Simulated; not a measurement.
# Sr2MnO4, PBE: a self-consistent calculation at fixed positions

Program: an electronic-structure code (development build), plane waves with its own PAW datasets. The cell matches entry 1008125 of the Crystallography Open Database, at 1.043 times its volume per atom.

## Input

Lengths are in Å, energies in eV and positions fractional. Keys for the starting density, mixing and convergence are left out.

```yaml
crystal:
  lattice:
    - [0.0, 3.840727, 0.0]
    - [3.840727, 0.0, 0.0]
    - [1.920363, 1.920363, -6.336642]
  atoms:
    - { symbol: Sr, position: [0.356, 0.356, 0.288] }
    - { symbol: Sr, position: [0.644, 0.644, 0.712] }
    - { symbol: Mn, position: [0.0, 0.0, 0.0] }
    - { symbol: O, position: [0.5, 0.0, 0.0] }
    - { symbol: O, position: [0.0, 0.5, 0.0] }
    - { symbol: O, position: [0.157, 0.157, 0.686] }
    - { symbol: O, position: [0.843, 0.843, 0.314] }
kpoints:
  mp_grid: { grid: [5, 5, 3], shift: [0.0, 0.0, 0.0] }
magnetization:
  spin_polarized: false
scf:
  occupations: { method: fermi_dirac }
  lower_state_search: "off"
hamiltonian:
  pseudopotentials: { kind: paw }
  xc: pbe
basis:
  ecutwfc: 420
```

## Result

- Free energy: -13263.2021 eV per cell, -1894.7432 eV per atom (its zero depends on the PAW datasets)
- Energy extrapolated to zero smearing: -13263.0963 eV per cell
- Valence electrons: 59
- k-points at the start of the run: 24
- Spin: not polarised

Electrons near each atom are the smooth valence density's integral over a sphere (radii in Å: Sr 1.40, Mn 1.40, O 0.95). The spheres may overlap, only waves up to 11 Å⁻¹ are summed, and the values aren't ionic charges.

| Atom | Electrons |
|---|---|
| Sr 1 | 8.10 |
| Sr 2 | 8.10 |
| Mn 3 | 15.56 |
| O 4 | 5.69 |
| O 5 | 5.69 |
| O 6 | 5.62 |
| O 7 | 5.62 |

Long-wave Fourier components of the smooth valence density, as its integral over the cell times exp(-iG·r), in electrons:

| h k l | d, Å | Re | Im |
|---|---|---|---|
| 0 0 1 | 6.337 | 16.6 | 0.00 |
| 0 1 0 | 3.676 | 9.83 | 0.00 |
| 0 1 1 | 3.676 | 9.83 | 0.00 |
| 1 0 0 | 3.676 | 9.83 | 0.00 |
| 1 0 1 | 3.676 | 9.83 | 0.00 |
| 0 0 2 | 3.168 | 4.39 | 0.00 |
| 0 1 -1 | 2.842 | 9.18 | 0.00 |
| 0 1 2 | 2.842 | 9.18 | 0.00 |
| 1 0 2 | 2.842 | 9.18 | 0.00 |
| 1 0 -1 | 2.842 | 9.18 | 0.00 |
| 1 1 1 | 2.716 | 17.9 | 0.00 |
| 1 -1 0 | 2.716 | 17.9 | 0.00 |
| 1 1 0 | 2.496 | -3.59 | 0.00 |
| 1 -1 1 | 2.496 | -3.59 | 0.00 |

This state isn't known to be the ground state.
